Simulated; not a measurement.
# Y3ErPt6Si4, PBE: a self-consistent calculation at fixed positions

Program: an electronic-structure code (development build), plane waves with its own PAW datasets. The cell is a crystal's, with a point defect. It was generated, and needn't be a real material.

## Input

Lengths are in Å, energies in eV and positions fractional. Keys for the starting density, mixing and convergence are left out.

```yaml
crystal:
  lattice:
    - [6.530896, 0.03242, 0.076767]
    - [0.044326, 8.961909, -0.087024]
    - [0.048758, -0.040427, 4.313254]
  atoms:
    - { symbol: "Y", position: [0.392511, 0.171165, 0.995435] }
    - { symbol: Er, position: [0.603815, 0.834365, 0.001966] }
    - { symbol: "Y", position: [0.891025, 0.326963, 0.014996] }
    - { symbol: "Y", position: [0.116191, 0.675342, 0.008891] }
    - { symbol: Pt, position: [0.191319, 0.412037, 0.516269] }
    - { symbol: Pt, position: [0.808004, 0.583961, 0.51893] }
    - { symbol: Pt, position: [0.691126, 0.09195, 0.517928] }
    - { symbol: Pt, position: [0.311677, 0.916365, 0.499083] }
    - { symbol: Pt, position: [0.992919, 0.005739, 0.012498] }
    - { symbol: Pt, position: [0.494542, 0.501036, 0.009393] }
    - { symbol: Si, position: [0.073404, 0.151825, 0.501455] }
    - { symbol: Si, position: [0.928989, 0.848309, 0.504475] }
    - { symbol: Si, position: [0.576178, 0.348229, 0.494617] }
    - { symbol: Si, position: [0.427014, 0.651495, 0.49549] }
kpoints:
  mp_grid: { grid: [3, 2, 4], shift: [0.0, 0.5, 0.5] }
magnetization:
  spin_polarized: false
scf:
  occupations: { method: fermi_dirac }
  lower_state_search: "off"
hamiltonian:
  pseudopotentials: { kind: paw }
  xc: pbe
basis:
  ecutwfc: 420
```

## Result

- Free energy: -101329.4481 eV per cell, -7237.8177 eV per atom (its zero depends on the PAW datasets)
- Energy extrapolated to zero smearing: -101329.0968 eV per cell
- Valence electrons: 179
- k-points at the start of the run: 12
- Spin: not polarised

Electrons near each atom are the smooth valence density's integral over a sphere (radii in Å: Y 1.40, Er 1.40, Pt 1.40, Si 1.40). The spheres may overlap, only waves up to 11 Å⁻¹ are summed, and the values aren't ionic charges.

| Atom | Electrons |
|---|---|
| Y 1 | 8.96 |
| Er 2 | 20.09 |
| Y 3 | 8.97 |
| Y 4 | 8.95 |
| Pt 5 | 17.06 |
| Pt 6 | 17.03 |
| Pt 7 | 17.10 |
| Pt 8 | 17.07 |
| Pt 9 | 17.09 |
| Pt 10 | 17.09 |
| Si 11 | 3.69 |
| Si 12 | 3.58 |
| Si 13 | 3.69 |
| Si 14 | 3.65 |

Long-wave Fourier components of the smooth valence density, as its integral over the cell times exp(-iG·r), in electrons:

| h k l | d, Å | Re | Im |
|---|---|---|---|
| 0 1 0 | 8.960 | 5.88 | 7.61 |
| 1 0 0 | 6.529 | -9.31 | 6.30 |
| 1 1 0 | 5.303 | -4.10 | -4.04 |
| 1 -1 0 | 5.251 | 4.93 | 12.0 |
| 0 2 0 | 4.480 | 29.9 | 7.80 |
| 0 0 1 | 4.312 | 3.11 | 1.50 |
| 0 1 -1 | 3.915 | 4.75 | 10.1 |
| 0 1 1 | 3.856 | 6.39 | 8.00 |
| 1 2 0 | 3.712 | 23.9 | -10.3 |
| 1 -2 0 | 3.677 | -17.0 | 4.57 |
| 1 0 1 | 3.637 | -9.14 | 5.46 |
| 1 0 -1 | 3.560 | -6.70 | 6.02 |
| 1 -1 1 | 3.382 | 28.1 | 10.3 |
| 1 1 1 | 3.358 | 16.9 | -6.45 |

This state isn't known to be the ground state.
